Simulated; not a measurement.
# Sn4Fe2, r2SCAN: a self-consistent calculation at fixed positions

Program: an electronic-structure code (development build), plane waves with its own PAW datasets. The cell matches entry 1524518 of the Crystallography Open Database, at 0.987 times its volume per atom.

## Input

Lengths are in Å, energies in eV and positions fractional. Keys for the starting density, mixing and convergence are left out.

```yaml
crystal:
  lattice:
    - [-3.25475447, 3.25475447, 2.65049206]
    - [3.25475447, -3.25475447, 2.65049206]
    - [3.25475447, 3.25475447, -2.65049206]
  atoms:
    - { symbol: Sn, position: [0.6603, 0.1603, 0.8206] }
    - { symbol: Sn, position: [0.1603, 0.3397, 0.5] }
    - { symbol: Sn, position: [0.3397, 0.8397, 0.1794] }
    - { symbol: Sn, position: [0.8397, 0.6603, 0.5] }
    - { symbol: Fe, position: [0.25, 0.25, 0.0] }
    - { symbol: Fe, position: [0.75, 0.75, 0.0] }
kpoints:
  mp_grid: { grid: [5, 5, 4], shift: [0.0, 0.0, 0.0] }
magnetization:
  spin_polarized: false
scf:
  occupations: { method: fermi_dirac, width: 0.0258 }
  lower_state_search: "off"
hamiltonian:
  pseudopotentials: { kind: paw }
  xc: r2scan
basis:
  ecutwfc: 500
```

## Result

- Free energy: -33123.9742 eV per cell, -5520.6624 eV per atom (its zero depends on the PAW datasets)
- Energy extrapolated to zero smearing: -33123.9616 eV per cell
- Valence electrons: 88
- k-points at the start of the run: 33
- Spin: not polarised

Electrons near each atom are the smooth valence density's integral over a sphere (radii in Å: Sn 1.40, Fe 1.40). The spheres may overlap, only waves up to 11 Å⁻¹ are summed, and the values aren't ionic charges.

| Atom | Electrons |
|---|---|
| Sn 1 | 12.30 |
| Sn 2 | 12.30 |
| Sn 3 | 12.30 |
| Sn 4 | 12.30 |
| Fe 5 | 15.73 |
| Fe 6 | 15.73 |

Long-wave Fourier components of the smooth valence density, as its integral over the cell times exp(-iG·r), in electrons:

| h k l | d, Å | Re | Im |
|---|---|---|---|
| 0 0 1 | 4.603 | 15.2 | 0.00 |
| 1 -1 0 | 4.603 | 15.2 | 0.00 |
| 1 -1 -1 | 3.255 | 9.15 | 0.00 |
| 1 -1 1 | 3.255 | 9.15 | 0.00 |
| 1 1 -1 | 2.651 | 7.83 | 0.00 |
| 0 1 1 | 2.552 | 21.3 | 0.00 |
| 0 1 -2 | 2.552 | -21.3 | 0.00 |
| 1 0 1 | 2.552 | -21.3 | 0.00 |
| 1 0 -2 | 2.552 | 21.3 | 0.00 |
| 1 -2 0 | 2.552 | -21.3 | 0.00 |
| 1 -2 1 | 2.552 | 21.3 | 0.00 |
| 2 -1 0 | 2.552 | 21.3 | 0.00 |
| 2 -1 -1 | 2.552 | -21.3 | 0.00 |
| 0 0 2 | 2.301 | 23.6 | 0.00 |

This state isn't known to be the ground state.
